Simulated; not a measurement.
# Hg4Lu3, a composed functional: a self-consistent calculation at fixed positions

Program: an electronic-structure code (development build), plane waves with its own PAW datasets. The cell is a crystal's, with a point defect. It was generated, and needn't be a real material.

## Input

Lengths are in Å, energies in eV and positions fractional. Keys for the starting density, mixing and convergence are left out.

```yaml
crystal:
  lattice:
    - [3.51843, 3.514559, -3.54639]
    - [-3.509962, 3.495221, 3.53552]
    - [3.514394, -0.001201, 3.541154]
  atoms:
    - { symbol: Hg, position: [0.968746, 0.930027, 0.995415] }
    - { symbol: Hg, position: [0.484038, 0.478821, 0.93264] }
    - { symbol: Hg, position: [0.793686, 0.322565, 0.496625] }
    - { symbol: Hg, position: [0.22631, 0.795963, 0.526096] }
    - { symbol: Lu, position: [0.267283, 0.327082, 0.501124] }
    - { symbol: Lu, position: [0.741693, 0.757165, 0.496611] }
    - { symbol: Lu, position: [0.047155, 0.459595, 0.992609] }
kpoints:
  mp_grid: { grid: [3, 3, 4], shift: [0.5, 0.0, 0.0] }
magnetization:
  spin_polarized: false
scf:
  occupations: { method: fermi_dirac }
  lower_state_search: "off"
hamiltonian:
  pseudopotentials: { kind: paw }
  xc:
    exchange: { pbe: { weight: 1.0, kappa: 0.972, mu: 0.1923 } }
    correlation: pbe
basis:
  ecutwfc: 420
```

## Result

- Free energy: -99185.7206 eV per cell, -14169.3887 eV per atom (its zero depends on the PAW datasets)
- Energy extrapolated to zero smearing: -99185.6624 eV per cell
- Valence electrons: 155
- k-points at the start of the run: 19
- Spin: not polarised

Electrons near each atom are the smooth valence density's integral over a sphere (radii in Å: Hg 1.40, Lu 1.40). The spheres may overlap, only waves up to 11 Å⁻¹ are summed, and the values aren't ionic charges.

| Atom | Electrons |
|---|---|
| Hg 1 | 18.69 |
| Hg 2 | 18.87 |
| Hg 3 | 18.78 |
| Hg 4 | 18.70 |
| Lu 5 | 23.09 |
| Lu 6 | 22.94 |
| Lu 7 | 23.00 |

Long-wave Fourier components of the smooth valence density, as its integral over the cell times exp(-iG·r), in electrons:

| h k l | d, Å | Re | Im |
|---|---|---|---|
| 1 0 0 | 5.746 | 24.6 | -5.21 |
| 0 1 0 | 5.725 | -34.8 | 3.09 |
| 0 0 1 | 4.989 | -22.5 | 10.4 |
| 1 -1 0 | 4.989 | 24.2 | 6.40 |
| 1 0 -1 | 3.776 | 12.3 | 0.49 |
| 0 1 1 | 3.769 | -9.23 | -9.02 |
| 1 0 1 | 3.758 | 20.3 | -8.40 |
| 0 1 -1 | 3.754 | -6.83 | 2.47 |
| 1 -1 -1 | 3.541 | 0.34 | 2.32 |
| 1 -1 1 | 3.514 | 1.70 | 9.11 |
| 1 1 0 | 3.505 | -3.44 | 11.4 |
| 2 -1 0 | 3.009 | -17.2 | 9.79 |
| 1 -2 0 | 3.000 | -2.34 | -24.7 |
| 2 0 0 | 2.873 | -17.8 | 2.46 |

This state isn't known to be the ground state.
